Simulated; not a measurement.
# FeCo3, PBE with spin-orbit coupling: a self-consistent calculation at fixed positions

Program: an electronic-structure code (development build), plane waves with its own PAW datasets. The cell is a known structure type with other elements put in, at an estimated volume, with no exact symmetry. It was generated, and needn't be a real material.

## Input

Lengths are in Å, energies in eV and positions fractional. Keys for the starting density, mixing and convergence are left out.

```yaml
crystal:
  lattice:
    - [3.50760774, 0.04144651, -0.06594292]
    - [0.12547565, 3.61712845, -0.07479691]
    - [-0.05115484, -0.00531141, 3.8338933]
  atoms:
    - { symbol: Fe, position: [0.013450016, 0.998716336, 0.972331964], spin: 3.21, spin_axis: [0.0, 0.0, 1.0] }
    - { symbol: Co, position: [0.000585352, 0.519117752, 0.506677832], spin: 2.41, spin_axis: [0.86603, 0.0, -0.5] }
    - { symbol: Co, position: [0.486196031, 0.967892437, 0.508528499], spin: 2.41, spin_axis: [-0.86603, 0.0, -0.5] }
    - { symbol: Co, position: [0.484975962, 0.49684069, 0.98689471], spin: 2.41, spin_axis: [0.0, 0.0, 1.0] }
kpoints:
  mp_grid: { grid: [5, 5, 5], shift: [0.5, 0.0, 0.5] }
magnetization:
  noncollinear: true
  spin_orbit: true
scf:
  occupations: { method: fermi_dirac }
hamiltonian:
  pseudopotentials: { kind: paw_fr }
  xc: pbe
basis:
  ecutwfc: 420
```

## Result

The moments were held by a constraint that the input above leaves out: spin_locking {"lock_directions": true}.

- Free energy: -19858.8861 eV per cell, -4964.7215 eV per atom (its zero depends on the PAW datasets)
- Energy extrapolated to zero smearing: -19858.7611 eV per cell
- Valence electrons: 67
- k-points at the start of the run: 125
- Spin: spinor wavefunctions
- Total spin moment of the cell: about (0.0, 0.0, 4.1) μB

Electrons near each atom are the smooth valence density's integral over a sphere (radii in Å: Fe 1.40, Co 1.39). The spheres may overlap, only waves up to 11 Å⁻¹ are summed, and the values aren't ionic charges. The spin moments are the program's own, under a smooth weight round each atom that overlaps its neighbours', so an atom can show some of a neighbour's spin and they needn't add up to the total.

| Atom | Electrons | Spin moment (x, y, z), μB |
|---|---|---|
| Fe 1 | 15.74 | 0.00, 0.00, 2.56 |
| Co 2 | 16.80 | 0.01, 0.00, 0.00 |
| Co 3 | 16.80 | 0.00, 0.00, 0.00 |
| Co 4 | 16.76 | 0.00, 0.00, 1.54 |

Long-wave Fourier components of the smooth valence density, as its integral over the cell times exp(-iG·r), in electrons:

| h k l | d, Å | Re | Im |
|---|---|---|---|
| 0 0 1 | 3.831 | -1.40 | 4.73 |
| 0 1 0 | 3.615 | -1.34 | 4.23 |
| 1 0 0 | 3.503 | -1.10 | -3.56 |
| 0 1 -1 | 2.658 | -0.96 | -4.91 |
| 1 0 -1 | 2.626 | -1.64 | -1.65 |
| 0 1 1 | 2.602 | -1.32 | -2.89 |
| 1 1 0 | 2.576 | -0.76 | -1.33 |
| 1 0 1 | 2.546 | -1.04 | -0.20 |
| 1 -1 0 | 2.460 | -1.15 | -0.11 |
| 1 1 -1 | 2.176 | 38.7 | 0.68 |
| 1 1 1 | 2.101 | 37.8 | 3.45 |
| 1 -1 -1 | 2.077 | 37.6 | -1.40 |
| 1 -1 1 | 2.063 | 37.6 | 1.31 |
| 0 0 2 | 1.916 | 34.8 | 2.49 |
